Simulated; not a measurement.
# Ir3PrB2, r2SCAN: a self-consistent calculation at fixed positions

Program: an electronic-structure code (development build), plane waves with its own PAW datasets. The cell is a slab in vacuum. It was generated, and needn't be a real material.

## Input

Lengths are in Å, energies in eV and positions fractional. Keys for the starting density, mixing and convergence are left out.

```yaml
crystal:
  lattice:
    - [5.583821, 0.0, 0.0]
    - [2.737487, 4.84038, 0.0]
    - [0.0, 0.0, 11.888875]
  atoms:
    - { symbol: Ir, position: [0.506222, 0.511987, 0.059234] }
    - { symbol: Ir, position: [0.493874, 0.009565, 0.075288] }
    - { symbol: Ir, position: [0.990876, 0.491613, 0.066163] }
    - { symbol: Pr, position: [0.01439, 0.019443, 0.192095] }
    - { symbol: B, position: [0.34473, 0.326965, 0.195446] }
    - { symbol: B, position: [0.696925, 0.665373, 0.201659] }
kpoints:
  mp_grid: { grid: [4, 4, 1], shift: [0.0, 0.5, 0.0] }
magnetization:
  spin_polarized: false
scf:
  occupations: { method: fermi_dirac, width: 0.0243 }
  lower_state_search: standard
hamiltonian:
  pseudopotentials: { kind: paw }
  xc: r2scan
basis:
  ecutwfc: 500
```

## Result

- Free energy: -43101.8533 eV per cell, -7183.6422 eV per atom (its zero depends on the PAW datasets)
- Energy extrapolated to zero smearing: -43101.8306 eV per cell
- Valence electrons: 70
- k-points at the start of the run: 8
- Spin: not polarised

Electrons near each atom are the smooth valence density's integral over a sphere (radii in Å: Ir 1.40, Pr 1.40, B 1.15). The spheres may overlap, only waves up to 11 Å⁻¹ are summed, and the values aren't ionic charges.

| Atom | Electrons |
|---|---|
| Ir 1 | 15.86 |
| Ir 2 | 16.02 |
| Ir 3 | 15.96 |
| Pr 4 | 10.29 |
| B 5 | 2.56 |
| B 6 | 2.52 |

Long-wave Fourier components of the smooth valence density, as the integral over the cell of the density times exp(-iG·r), in electrons:

| h k l | d, Å | Re | Im |
|---|---|---|---|
| 0 0 1 | 11.889 | 51.0 | -36.7 |
| 0 0 2 | 5.944 | 17.8 | -42.5 |
| 1 0 0 | 4.860 | -6.90 | 0.26 |
| 0 1 0 | 4.840 | -7.10 | -1.67 |
| 1 1 0 | 4.813 | -7.54 | -4.42 |
| 1 0 1 | 4.499 | -9.62 | -0.03 |
| 1 0 -1 | 4.499 | -9.25 | 0.89 |
| 0 1 1 | 4.483 | -11.4 | -2.51 |
| 0 1 -1 | 4.483 | -8.81 | 0.69 |
| 1 1 1 | 4.462 | -11.6 | -1.78 |
| 1 1 -1 | 4.462 | -6.64 | -4.24 |
| 0 0 3 | 3.963 | 0.94 | -29.5 |
| 1 0 2 | 3.763 | -11.7 | 5.75 |
| 1 0 -2 | 3.763 | -11.7 | -4.20 |

This state isn't known to be the ground state. Spin polarisation was switched off, and a magnetic state may lie much lower.
